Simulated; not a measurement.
# Si2SrPd2, a composed functional: a self-consistent calculation at fixed positions

Program: an electronic-structure code (development build), plane waves with its own PAW datasets. The cell matches entry 1538944 of the Crystallography Open Database, at 1.027 times its volume per atom.

## Input

Lengths are in Å, energies in eV and positions fractional. Keys for the starting density, mixing and convergence are left out.

```yaml
crystal:
  lattice:
    - [-2.17419161, 2.17419161, 4.98197594]
    - [2.17419161, -2.17419161, 4.98197594]
    - [2.17419161, 2.17419161, -4.98197594]
  atoms:
    - { symbol: Si, position: [0.375, 0.375, 0.0] }
    - { symbol: Si, position: [0.625, 0.625, 0.0] }
    - { symbol: Sr, position: [0.0, 0.0, 0.0] }
    - { symbol: Pd, position: [0.75, 0.25, 0.5], spin: 1.0 }
    - { symbol: Pd, position: [0.25, 0.75, 0.5], spin: 1.0 }
kpoints:
  mp_grid: { grid: [3, 3, 4], shift: [0, 0, 0] }
magnetization:
  spin_polarized: true
scf:
  occupations: { method: fermi_dirac }
hamiltonian:
  pseudopotentials: { kind: paw }
  xc: { preset: r2scan0, exx: 0.064 }
basis:
  ecutwfc: 500
```

## Result

The hybrid ran on the mesh above. Its free energy and density were then corrected to a 5×5×6 mesh, by adding the change that an r2SCAN run showed between the two meshes.

- Free energy: -18807.8423 eV per cell, -3761.5685 eV per atom (its zero depends on the PAW datasets)
- Valence electrons: 54
- k-points at the start of the run: 14
- Spin: collinear, with every site's spin moment under 0.01 μB

Electrons near each atom are the smooth valence density's integral over a sphere (radii in Å: Si 1.40, Sr 1.40, Pd 1.40). The spheres may overlap, only waves up to 11 Å⁻¹ are summed, and the values aren't ionic charges.

| Atom | Electrons |
|---|---|
| Si 1 | 3.45 |
| Si 2 | 3.45 |
| Sr 3 | 8.07 |
| Pd 4 | 17.47 |
| Pd 5 | 17.47 |

Long-wave Fourier components of the smooth valence density, as its integral over the cell times exp(-iG·r), in electrons:

| h k l | d, Å | Re | Im |
|---|---|---|---|
| 1 1 -1 | 4.982 | -23.3 | 0.00 |
| 0 1 0 | 3.985 | 3.38 | 0.00 |
| 0 1 -1 | 3.985 | 3.38 | 0.00 |
| 1 0 0 | 3.985 | 3.38 | 0.00 |
| 1 0 -1 | 3.985 | 3.38 | 0.00 |
| 0 0 1 | 3.075 | -16.8 | 0.00 |
| 1 -1 0 | 3.075 | -16.8 | 0.00 |
| 1 2 -2 | 2.639 | 4.80 | 0.00 |
| 1 2 -1 | 2.639 | 4.79 | 0.00 |
| 2 1 -2 | 2.639 | 4.80 | 0.00 |
| 2 1 -1 | 2.639 | 4.79 | 0.00 |
| 0 2 -1 | 2.617 | 24.5 | 0.00 |
| 1 1 0 | 2.617 | 24.5 | 0.00 |
| 1 1 -2 | 2.617 | 24.5 | 0.00 |

This state isn't known to be the ground state.
